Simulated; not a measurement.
# Th2Cl8, r2SCAN: a self-consistent calculation at fixed positions

Program: an electronic-structure code (development build), plane waves with its own PAW datasets. The cell is a known structure type with other elements put in, at an estimated volume. It was generated, and needn't be a real material.

## Input

Lengths are in Å, energies in eV and positions fractional. Keys for the starting density, mixing and convergence are left out.

```yaml
crystal:
  lattice:
    - [-4.2196, 4.2196, 3.762252]
    - [4.2196, -4.2196, 3.762252]
    - [4.2196, 4.2196, -3.762252]
  atoms:
    - { symbol: Th, position: [0.125, 0.875, 0.25] }
    - { symbol: Th, position: [0.875, 0.125, 0.75] }
    - { symbol: Cl, position: [0.357, 0.796, 0.561] }
    - { symbol: Cl, position: [0.796, 0.735, 0.439] }
    - { symbol: Cl, position: [0.735, 0.796, 0.939] }
    - { symbol: Cl, position: [0.796, 0.357, 0.061] }
    - { symbol: Cl, position: [0.643, 0.204, 0.439] }
    - { symbol: Cl, position: [0.204, 0.643, 0.939] }
    - { symbol: Cl, position: [0.265, 0.204, 0.061] }
    - { symbol: Cl, position: [0.204, 0.265, 0.561] }
kpoints:
  mp_grid: { grid: [3, 3, 3], shift: [0.0, 0.0, 0.0] }
magnetization:
  spin_polarized: false
scf:
  occupations: { method: gaussian, width: 0.1771 }
  lower_state_search: "off"
hamiltonian:
  pseudopotentials: { kind: paw }
  xc: r2scan
basis:
  ecutwfc: 500
```

## Result

- Free energy: -35182.2904 eV per cell, -3518.2290 eV per atom (its zero depends on the PAW datasets)
- Energy extrapolated to zero smearing: -35182.2904 eV per cell
- Valence electrons: 80
- k-points at the start of the run: 6
- Spin: not polarised

Electrons near each atom are the smooth valence density's integral over a sphere (radii in Å: Th 1.40, Cl 1.28). The spheres may overlap, only waves up to 11 Å⁻¹ are summed, and the values aren't ionic charges.

| Atom | Electrons |
|---|---|
| Th 1 | 8.42 |
| Th 2 | 8.42 |
| Cl 3 | 6.27 |
| Cl 4 | 6.27 |
| Cl 5 | 6.27 |
| Cl 6 | 6.27 |
| Cl 7 | 6.27 |
| Cl 8 | 6.27 |
| Cl 9 | 6.27 |
| Cl 10 | 6.27 |

Long-wave Fourier components of the smooth valence density, as its integral over the cell times exp(-iG·r), in electrons:

| h k l | d, Å | Re | Im |
|---|---|---|---|
| 0 1 0 | 5.616 | 9.77 | 0.00 |
| 0 1 -1 | 5.616 | -9.77 | 0.00 |
| 1 0 0 | 5.616 | 9.77 | 0.00 |
| 1 0 -1 | 5.616 | 9.77 | 0.00 |
| 1 -1 1 | 4.220 | -17.9 | 0.00 |
| 1 -1 -1 | 4.220 | 17.9 | 0.00 |
| 1 -2 0 | 3.373 | 2.63 | 0.00 |
| 1 -2 1 | 3.373 | 2.63 | 0.00 |
| 2 -1 0 | 3.373 | 2.63 | 0.00 |
| 0 1 1 | 3.373 | -2.63 | 0.00 |
| 0 1 -2 | 3.373 | 2.63 | 0.00 |
| 1 0 1 | 3.373 | 2.63 | 0.00 |
| 1 0 -2 | 3.373 | 2.63 | 0.00 |
| 2 -1 -1 | 3.373 | -2.63 | 0.00 |

This state isn't known to be the ground state.
